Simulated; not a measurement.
# Mn4O8H8Ni, a composed functional: a self-consistent calculation at fixed positions

Program: an electronic-structure code (development build), plane waves with its own PAW datasets. The cell is a crystal's, with a point defect. It was generated, and needn't be a real material.

## Input

Lengths are in Å, energies in eV and positions fractional. Keys for the starting density, mixing and convergence are left out.

```yaml
crystal:
  lattice:
    - [1.668147, 3.025597, -4.546225]
    - [-3.294588, 5.822455, -0.128578]
    - [1.692703, 2.835115, 4.435461]
  atoms:
    - { symbol: Mn, position: [0.992102, 0.005066, 0.003981], spin: 4.5 }
    - { symbol: Mn, position: [0.999504, 0.501336, 0.997103], spin: -4.5 }
    - { symbol: Mn, position: [0.488031, 0.002969, 0.49116], spin: 4.5 }
    - { symbol: Mn, position: [0.496046, 0.5104, 0.48027], spin: -4.5 }
    - { symbol: O, position: [0.049536, 0.170843, 0.275698], spin: 0.0 }
    - { symbol: O, position: [0.052997, 0.666454, 0.276745], spin: 0.0 }
    - { symbol: O, position: [0.554649, 0.17097, 0.756013], spin: 0.0 }
    - { symbol: O, position: [0.577093, 0.658039, 0.7795], spin: 0.0 }
    - { symbol: O, position: [0.443725, 0.324254, 0.221275], spin: 0.0 }
    - { symbol: O, position: [0.454345, 0.825125, 0.220676], spin: 0.0 }
    - { symbol: O, position: [0.944765, 0.326603, 0.737599], spin: 0.0 }
    - { symbol: O, position: [0.960318, 0.828532, 0.740899], spin: 0.0 }
    - { symbol: H, position: [0.436044, 0.158893, 0.915235], spin: 0.0 }
    - { symbol: H, position: [0.44822, 0.668047, 0.892238], spin: 0.0 }
    - { symbol: H, position: [0.940791, 0.167389, 0.360963], spin: 0.0 }
    - { symbol: H, position: [0.951239, 0.670364, 0.389052], spin: 0.0 }
    - { symbol: H, position: [0.055261, 0.320673, 0.602357], spin: 0.0 }
    - { symbol: H, position: [0.069864, 0.836532, 0.608324], spin: 0.0 }
    - { symbol: H, position: [0.546043, 0.335968, 0.08987], spin: 0.0 }
    - { symbol: H, position: [0.563977, 0.827276, 0.091685], spin: 0.0 }
    - { symbol: Ni, position: [0.773688, 0.838648, 0.27151], spin: 2.0 }
kpoints:
  mp_grid: { grid: [4, 3, 4], shift: [0.0, 0.5, 0.5] }
magnetization:
  spin_polarized: true
scf:
  occupations: { method: cold, width: 0.0375 }
hamiltonian:
  pseudopotentials: { kind: paw }
  xc: { exchange: slater, correlation: pbe }
basis:
  ecutwfc: 420
```

## Result

- Free energy: -25492.0674 eV per cell, -1213.9080 eV per atom (its zero depends on the PAW datasets)
- Energy extrapolated to zero smearing: -25492.0674 eV per cell
- Valence electrons: 134
- k-points at the start of the run: 24
- Spin: collinear
- Total spin moment of the cell: about 0.0 μB

Electrons near each atom are the smooth valence density's integral over a sphere (radii in Å: Mn 1.40, O 0.95, H 0.66, Ni 1.38). The spheres may overlap, only waves up to 11 Å⁻¹ are summed, and the values aren't ionic charges. The spin moments are the program's own, from other spheres that don't overlap.

| Atom | Electrons | Spin moment, μB |
|---|---|---|
| Mn 1 | 14.40 | 3.89 |
| Mn 2 | 14.34 | -3.93 |
| Mn 3 | 14.35 | 3.87 |
| Mn 4 | 14.25 | -3.92 |
| O 5 | 5.88 | 0.01 |
| O 6 | 6.04 | 0.00 |
| O 7 | 5.58 | 0.01 |
| O 8 | 5.69 | -0.01 |
| O 9 | 5.71 | -0.01 |
| O 10 | 5.80 | 0.02 |
| O 11 | 5.68 | -0.01 |
| O 12 | 5.67 | 0.01 |
| H 13 | 0.57 | 0.00 |
| H 14 | 0.78 | 0.00 |
| H 15 | 1.30 | 0.00 |
| H 16 | 1.75 | 0.00 |
| H 17 | 0.74 | 0.00 |
| H 18 | 0.78 | 0.00 |
| H 19 | 0.84 | 0.00 |
| H 20 | 1.00 | 0.00 |
| Ni 21 | 19.98 | 0.11 |

Long-wave Fourier components of the smooth valence density, as its integral over the cell times exp(-iG·r), in electrons:

| h k l | d, Å | Re | Im |
|---|---|---|---|
| 0 1 0 | 5.753 | 8.47 | 14.0 |
| 1 1 0 | 4.990 | -12.4 | 9.34 |
| 1 0 0 | 4.913 | 2.91 | 16.0 |
| 0 0 1 | 4.843 | -1.14 | -18.1 |
| 0 1 1 | 4.803 | 12.0 | -10.3 |
| 1 0 -1 | 4.488 | 37.0 | 0.02 |
| 1 1 -1 | 3.583 | -8.11 | -11.0 |
| 1 -1 -1 | 3.495 | -8.29 | 14.8 |
| 1 1 1 | 3.377 | 10.8 | 9.64 |
| 1 2 0 | 3.173 | -12.8 | -3.78 |
| 0 1 -1 | 3.126 | -13.2 | 5.47 |
| 1 -1 0 | 3.114 | 13.2 | 5.55 |
| 0 2 1 | 3.094 | 12.5 | 5.20 |
| 1 2 1 | 2.919 | 18.8 | 13.9 |

A later search on this cell and these settings reached a state 1.7 meV per atom lower, so the state above isn't the ground state.
